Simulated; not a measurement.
# S8Al4Cd4, a composed functional: a self-consistent calculation at fixed positions

Program: an electronic-structure code (development build), plane waves with its own PAW datasets. The cell is a known structure type with other elements put in, at an estimated volume. It was generated, and needn't be a real material.

## Input

Lengths are in Å, energies in eV and positions fractional. Keys for the starting density, mixing and convergence are left out.

```yaml
crystal:
  lattice:
    - [6.618254, 0.0, 0.0]
    - [0.0, 3.789212, 0.0]
    - [0.0, 0.0, 12.656987]
  atoms:
    - { symbol: S, position: [0.3988, 0.25, 0.2576] }
    - { symbol: S, position: [0.1012, 0.75, 0.7576] }
    - { symbol: S, position: [0.8988, 0.25, 0.2424] }
    - { symbol: S, position: [0.6012, 0.75, 0.7424] }
    - { symbol: Al, position: [0.1343, 0.75, 0.3576] }
    - { symbol: Al, position: [0.3657, 0.25, 0.8576] }
    - { symbol: Al, position: [0.6343, 0.75, 0.1424] }
    - { symbol: Al, position: [0.8657, 0.25, 0.6424] }
    - { symbol: S, position: [0.2387, 0.75, 0.025] }
    - { symbol: S, position: [0.2613, 0.25, 0.525] }
    - { symbol: S, position: [0.7387, 0.75, 0.475] }
    - { symbol: S, position: [0.7613, 0.25, 0.975] }
    - { symbol: Cd, position: [0.1226, 0.25, 0.1089] }
    - { symbol: Cd, position: [0.3774, 0.75, 0.6089] }
    - { symbol: Cd, position: [0.6226, 0.25, 0.3911] }
    - { symbol: Cd, position: [0.8774, 0.75, 0.8911] }
kpoints:
  mp_grid: { grid: [3, 5, 2], shift: [0.0, 0.0, 0.0] }
magnetization:
  spin_polarized: false
scf:
  occupations: { method: fermi_dirac, width: 0.0997 }
  lower_state_search: "off"
hamiltonian:
  pseudopotentials: { kind: paw }
  xc: { exchange: r2scan, correlation: pbesol }
basis:
  ecutwfc: 500
```

## Result

- Free energy: -42548.1912 eV per cell, -2659.2620 eV per atom (its zero depends on the PAW datasets)
- Energy extrapolated to zero smearing: -42548.1024 eV per cell
- Valence electrons: 140
- k-points at the start of the run: 12
- Spin: not polarised

Electrons near each atom are the smooth valence density's integral over a sphere (radii in Å: S 1.32, Al 1.40, Cd 1.40). The spheres may overlap, only waves up to 11 Å⁻¹ are summed, and the values aren't ionic charges.

| Atom | Electrons |
|---|---|
| S 1 | 5.48 |
| S 2 | 5.48 |
| S 3 | 5.48 |
| S 4 | 5.48 |
| Al 5 | 1.52 |
| Al 6 | 1.52 |
| Al 7 | 1.52 |
| Al 8 | 1.52 |
| S 9 | 5.55 |
| S 10 | 5.55 |
| S 11 | 5.55 |
| S 12 | 5.55 |
| Cd 13 | 19.17 |
| Cd 14 | 19.17 |
| Cd 15 | 19.17 |
| Cd 16 | 19.17 |

Long-wave Fourier components of the smooth valence density, as its integral over the cell times exp(-iG·r), in electrons:

| h k l | d, Å | Re | Im |
|---|---|---|---|
| 0 0 2 | 6.329 | 11.9 | 0.00 |
| 1 0 1 | 5.865 | 38.4 | 0.00 |
| 1 0 -1 | 5.865 | 38.4 | 0.00 |
| 1 0 2 | 4.574 | -45.5 | 0.00 |
| 1 0 -2 | 4.574 | 45.5 | 0.00 |
| 0 1 1 | 3.630 | -47.2 | 0.00 |
| 0 1 -1 | 3.630 | 47.2 | 0.00 |
| 1 0 3 | 3.558 | -18.6 | 0.00 |
| 1 0 -3 | 3.558 | -18.6 | 0.00 |
| 2 0 0 | 3.309 | -7.15 | 0.00 |
| 2 0 1 | 3.201 | -25.9 | 0.00 |
| 2 0 -1 | 3.201 | 25.9 | 0.00 |
| 1 1 1 | 3.183 | -19.0 | 0.00 |
| 1 1 -1 | 3.183 | -19.0 | 0.00 |

This state isn't known to be the ground state.
